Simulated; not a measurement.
# K3SrCe2Cl12Na2, a composed functional: a self-consistent calculation at fixed positions

Program: an electronic-structure code (development build), plane waves with its own PAW datasets. The cell is a crystal's, with a point defect. It was generated, and needn't be a real material.

## Input

Lengths are in Å, energies in eV and positions fractional. Keys for the starting density, mixing and convergence are left out.

```yaml
crystal:
  lattice:
    - [-5.461921, 0.007282, 5.454565]
    - [5.387313, 0.031376, 5.379957]
    - [0.024094, 10.78722, 0.038657]
  atoms:
    - { symbol: K, position: [0.005749, 0.503403, 0.251139] }
    - { symbol: K, position: [0.497252, 0.008008, 0.745107] }
    - { symbol: Sr, position: [0.99753, 0.494936, 0.749998] }
    - { symbol: K, position: [0.496997, 0.999481, 0.252674] }
    - { symbol: Ce, position: [0.995098, 0.002639, 0.001397] }
    - { symbol: Ce, position: [0.502706, 0.501494, 0.499221] }
    - { symbol: Cl, position: [0.255695, 0.738886, 0.502124] }
    - { symbol: Cl, position: [0.759941, 0.24752, 0.003129] }
    - { symbol: Cl, position: [0.000288, 0.008461, 0.246458] }
    - { symbol: Cl, position: [0.502653, 0.495687, 0.741249] }
    - { symbol: Cl, position: [0.249387, 0.751981, 0.002479] }
    - { symbol: Cl, position: [0.747153, 0.256893, 0.498237] }
    - { symbol: Cl, position: [0.996826, 0.003223, 0.755211] }
    - { symbol: Cl, position: [0.504432, 0.496593, 0.257105] }
    - { symbol: Cl, position: [0.240841, 0.24441, 0.002488] }
    - { symbol: Cl, position: [0.742979, 0.748367, 0.498255] }
    - { symbol: Cl, position: [0.24887, 0.247214, 0.501773] }
    - { symbol: Cl, position: [0.763131, 0.751295, 0.0044] }
    - { symbol: Na, position: [0.998833, 0.009322, 0.502701] }
    - { symbol: Na, position: [0.497814, 0.498168, 0.993887] }
kpoints:
  mp_grid: { grid: [3, 3, 2], shift: [0.5, 0.5, 0.0] }
magnetization:
  spin_polarized: false
scf:
  occupations: { method: cold, width: 0.0135 }
  lower_state_search: "off"
hamiltonian:
  pseudopotentials: { kind: paw }
  xc: { exchange: pbe, correlation: lyp }
basis:
  ecutwfc: 420
```

## Result

- Free energy: -37283.7044 eV per cell, -1864.1852 eV per atom (its zero depends on the PAW datasets)
- Energy extrapolated to zero smearing: -37283.7027 eV per cell
- Valence electrons: 163
- k-points at the start of the run: 10
- Spin: not polarised

Electrons near each atom are the smooth valence density's integral over a sphere (radii in Å: K 1.40, Sr 1.40, Ce 1.40, Cl 1.28, Na 1.40). The spheres may overlap, only waves up to 11 Å⁻¹ are summed, and the values aren't ionic charges.

| Atom | Electrons |
|---|---|
| K 1 | 7.75 |
| K 2 | 7.75 |
| Sr 3 | 7.84 |
| K 4 | 7.75 |
| Ce 5 | 9.44 |
| Ce 6 | 9.45 |
| Cl 7 | 6.25 |
| Cl 8 | 6.26 |
| Cl 9 | 6.25 |
| Cl 10 | 6.26 |
| Cl 11 | 6.23 |
| Cl 12 | 6.25 |
| Cl 13 | 6.25 |
| Cl 14 | 6.25 |
| Cl 15 | 6.25 |
| Cl 16 | 6.24 |
| Cl 17 | 6.23 |
| Cl 18 | 6.25 |
| Na 19 | 8.30 |
| Na 20 | 8.28 |

Long-wave Fourier components of the smooth valence density, as its integral over the cell times exp(-iG·r), in electrons:

| h k l | d, Å | Re | Im |
|---|---|---|---|
| 0 0 1 | 10.787 | -0.77 | 0.47 |
| 1 0 0 | 7.719 | 1.21 | 0.33 |
| 0 1 0 | 7.613 | -0.68 | -1.90 |
| 1 0 1 | 6.283 | 5.20 | -0.02 |
| 1 0 -1 | 6.272 | 5.34 | -0.14 |
| 0 1 1 | 6.244 | 4.60 | -0.30 |
| 0 1 -1 | 6.196 | 3.18 | 0.69 |
| 1 -1 0 | 5.424 | 27.5 | 0.96 |
| 1 1 0 | 5.417 | 27.5 | -1.22 |
| 0 0 2 | 5.394 | 27.4 | -0.76 |
| 1 -1 -1 | 4.855 | -0.29 | -0.57 |
| 1 1 1 | 4.855 | 0.11 | 1.34 |
| 1 -1 1 | 4.837 | 0.42 | -0.04 |
| 1 1 -1 | 4.827 | 0.24 | 0.61 |

This state isn't known to be the ground state.
